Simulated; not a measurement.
# Ga2CrRu, PBE: a self-consistent calculation at fixed positions

Program: an electronic-structure code (development build), plane waves with its own PAW datasets. The cell is a known structure type with other elements put in, then strained and with its atoms displaced. It was generated, and needn't be a real material.

## Input

Lengths are in Å, energies in eV and positions fractional. Keys for the starting density, mixing and convergence are left out.

```yaml
crystal:
  lattice:
    - [-0.003297, 2.997798, 3.014705]
    - [2.986409, 0.008671, 3.002737]
    - [3.024462, 3.023883, -0.029382]
  atoms:
    - { symbol: Ga, position: [0.232736, 0.253684, 0.247577] }
    - { symbol: Ga, position: [0.746093, 0.743241, 0.742359] }
    - { symbol: Cr, position: [0.495049, 0.508417, 0.481662] }
    - { symbol: Ru, position: [0.002731, 0.021002, 0.018341] }
kpoints:
  mp_grid: { grid: [5, 5, 5], shift: [0.0, 0.5, 0.5] }
magnetization:
  spin_polarized: false
scf:
  occupations: { method: fermi_dirac }
  lower_state_search: "off"
hamiltonian:
  pseudopotentials: { kind: paw }
  xc: pbe
basis:
  ecutwfc: 420
```

## Result

- Free energy: -16822.2480 eV per cell, -4205.5620 eV per atom (its zero depends on the PAW datasets)
- Energy extrapolated to zero smearing: -16822.1289 eV per cell
- Valence electrons: 56
- k-points at the start of the run: 63
- Spin: not polarised

Electrons near each atom are the smooth valence density's integral over a sphere (radii in Å: Ga 1.40, Cr 1.40, Ru 1.40). The spheres may overlap, only waves up to 11 Å⁻¹ are summed, and the values aren't ionic charges.

| Atom | Electrons |
|---|---|
| Ga 1 | 12.50 |
| Ga 2 | 12.48 |
| Cr 3 | 13.56 |
| Ru 4 | 15.37 |

Long-wave Fourier components of the smooth valence density, as its integral over the cell times exp(-iG·r), in electrons:

| h k l | d, Å | Re | Im |
|---|---|---|---|
| 0 0 1 | 3.514 | 0.34 | -2.50 |
| 1 0 0 | 3.474 | 1.47 | -0.46 |
| 1 1 1 | 3.469 | 0.44 | -3.84 |
| 0 1 0 | 3.456 | -0.09 | -0.91 |
| 1 1 0 | 3.023 | 0.89 | -3.08 |
| 0 1 1 | 3.007 | 0.64 | -2.56 |
| 1 0 1 | 3.006 | 0.83 | -1.71 |
| 1 0 -1 | 2.147 | 28.0 | 0.54 |
| 1 1 2 | 2.138 | 27.2 | 1.13 |
| 0 1 -1 | 2.138 | 27.9 | -1.61 |
| 2 1 1 | 2.126 | 27.3 | 1.63 |
| 1 2 1 | 2.117 | 27.1 | -0.44 |
| 1 -1 0 | 2.114 | 27.5 | 2.12 |
| 1 1 -1 | 1.833 | -0.69 | 0.66 |

This state isn't known to be the ground state.
